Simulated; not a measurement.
# Br8Pa2, ωPBEh: a self-consistent calculation at fixed positions

Program: an electronic-structure code (development build), plane waves with its own PAW datasets. The cell matches entry 1527192 of the Crystallography Open Database, at 1.042 times its volume per atom.

## Input

Lengths are in Å, energies in eV and positions fractional. Keys for the starting density, mixing and convergence are left out.

```yaml
crystal:
  lattice:
    - [-4.472925, 4.472925, 4.033439]
    - [4.472925, -4.472925, 4.033439]
    - [4.472925, 4.472925, -4.033439]
  atoms:
    - { symbol: Br, position: [0.361, 0.804, 0.557] }
    - { symbol: Br, position: [0.804, 0.747, 0.443] }
    - { symbol: Br, position: [0.747, 0.804, 0.943] }
    - { symbol: Br, position: [0.804, 0.361, 0.057] }
    - { symbol: Br, position: [0.639, 0.196, 0.443] }
    - { symbol: Br, position: [0.196, 0.639, 0.943] }
    - { symbol: Br, position: [0.253, 0.196, 0.057] }
    - { symbol: Br, position: [0.196, 0.253, 0.557] }
    - { symbol: Pa, position: [0.125, 0.875, 0.25] }
    - { symbol: Pa, position: [0.875, 0.125, 0.75] }
kpoints:
  mp_grid: { grid: [2, 2, 2], shift: [0, 0, 0] }
magnetization:
  spin_polarized: false
scf:
  occupations: { method: fermi_dirac }
hamiltonian:
  pseudopotentials: { kind: paw }
  xc: wpbeh
basis:
  ecutwfc: 420
```

## Result

The hybrid ran on the mesh above. Its free energy and density were then corrected to a 3×3×3 mesh, by adding the change that a PBE run showed between the two meshes.

- Free energy: -49559.4522 eV per cell, -4955.9452 eV per atom (its zero depends on the PAW datasets)
- Valence electrons: 82
- k-points at the start of the run: 4
- Spin: not polarised

Electrons near each atom are the smooth valence density's integral over a sphere (radii in Å: Br 1.40, Pa 1.40). The spheres may overlap, only waves up to 11 Å⁻¹ are summed, and the values aren't ionic charges.

| Atom | Electrons |
|---|---|
| Br 1 | 6.14 |
| Br 2 | 6.14 |
| Br 3 | 6.14 |
| Br 4 | 6.14 |
| Br 5 | 6.14 |
| Br 6 | 6.14 |
| Br 7 | 6.14 |
| Br 8 | 6.14 |
| Pa 9 | 9.51 |
| Pa 10 | 9.51 |

Long-wave Fourier components of the smooth valence density, as its integral over the cell times exp(-iG·r), in electrons:

| h k l | d, Å | Re | Im |
|---|---|---|---|
| 0 1 0 | 5.991 | 13.5 | 0.00 |
| 0 1 -1 | 5.991 | -13.5 | 0.00 |
| 1 0 0 | 5.991 | 13.5 | 0.00 |
| 1 0 -1 | 5.991 | 13.5 | 0.00 |
| 1 -1 1 | 4.473 | -19.7 | 0.00 |
| 1 -1 -1 | 4.473 | 19.7 | 0.00 |
| 0 1 1 | 3.584 | -0.26 | 0.00 |
| 0 1 -2 | 3.584 | 0.26 | 0.00 |
| 1 0 1 | 3.584 | 0.26 | 0.00 |
| 1 0 -2 | 3.584 | 0.26 | 0.00 |
| 1 -2 0 | 3.584 | 0.26 | 0.00 |
| 1 -2 1 | 3.584 | 0.26 | 0.00 |
| 2 -1 0 | 3.584 | 0.26 | 0.00 |
| 2 -1 -1 | 3.584 | -0.26 | 0.00 |

This state isn't known to be the ground state.
